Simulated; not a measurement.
# Bi4Th2, a composed functional: a self-consistent calculation at fixed positions

Program: an electronic-structure code (development build), plane waves with its own PAW datasets. The cell is strained, with displaced atoms. It was generated, and needn't be a real material.

## Input

Lengths are in Å, energies in eV and positions fractional. Keys for the starting density, mixing and convergence are left out.

```yaml
crystal:
  lattice:
    - [4.572916, 0.023037, 0.005178]
    - [0.023037, 4.582124, -0.014968]
    - [0.010719, -0.030982, 9.376772]
  atoms:
    - { symbol: Bi, position: [0.028188, 0.979337, 0.008236] }
    - { symbol: Bi, position: [0.438169, 0.535654, 0.025214] }
    - { symbol: Bi, position: [0.496924, 0.983781, 0.60965] }
    - { symbol: Bi, position: [0.042481, 0.449199, 0.37714] }
    - { symbol: Th, position: [0.515301, 0.082802, 0.260191] }
    - { symbol: Th, position: [0.983282, 0.522027, 0.706] }
kpoints:
  mp_grid: { grid: [3, 3, 1], shift: [0, 0, 0] }
magnetization:
  spin_polarized: false
scf:
  occupations: { method: fermi_dirac }
hamiltonian:
  pseudopotentials: { kind: paw }
  xc: { preset: r2scan0, exx: 0.121 }
basis:
  ecutwfc: 500
```

## Result

The hybrid ran on the mesh above. Its free energy and density were then corrected to a 4×4×2 mesh, by adding the change that an r2SCAN run showed between the two meshes.

- Free energy: -76127.5637 eV per cell, -12687.9273 eV per atom (its zero depends on the PAW datasets)
- Valence electrons: 84
- k-points at the start of the run: 5
- Spin: not polarised

Electrons near each atom are the smooth valence density's integral over a sphere (radii in Å: Bi 1.40, Th 1.40). The spheres may overlap, only waves up to 11 Å⁻¹ are summed, and the values aren't ionic charges.

| Atom | Electrons |
|---|---|
| Bi 1 | 13.00 |
| Bi 2 | 13.02 |
| Bi 3 | 13.02 |
| Bi 4 | 13.11 |
| Th 5 | 8.53 |
| Th 6 | 8.38 |

Long-wave Fourier components of the smooth valence density, as the integral over the cell of the density times exp(-iG·r), in electrons:

| h k l | d, Å | Re | Im |
|---|---|---|---|
| 0 0 1 | 9.377 | 3.28 | -4.17 |
| 0 0 2 | 4.688 | 11.2 | -7.28 |
| 0 1 0 | 4.582 | -0.08 | -1.02 |
| 1 0 0 | 4.573 | 0.17 | -7.95 |
| 0 1 -1 | 4.127 | 7.25 | 1.64 |
| 1 0 1 | 4.114 | -2.32 | -4.56 |
| 1 0 -1 | 4.106 | 2.79 | -3.01 |
| 0 1 1 | 4.106 | -5.73 | 8.61 |
| 0 1 -2 | 3.288 | -3.13 | 17.1 |
| 1 0 2 | 3.277 | 1.24 | 10.2 |
| 1 0 -2 | 3.270 | -1.06 | -21.1 |
| 0 1 2 | 3.266 | 6.75 | -7.48 |
| 1 1 0 | 3.253 | -7.98 | 2.22 |
| 1 -1 0 | 3.220 | -8.38 | 4.93 |

This state isn't known to be the ground state.
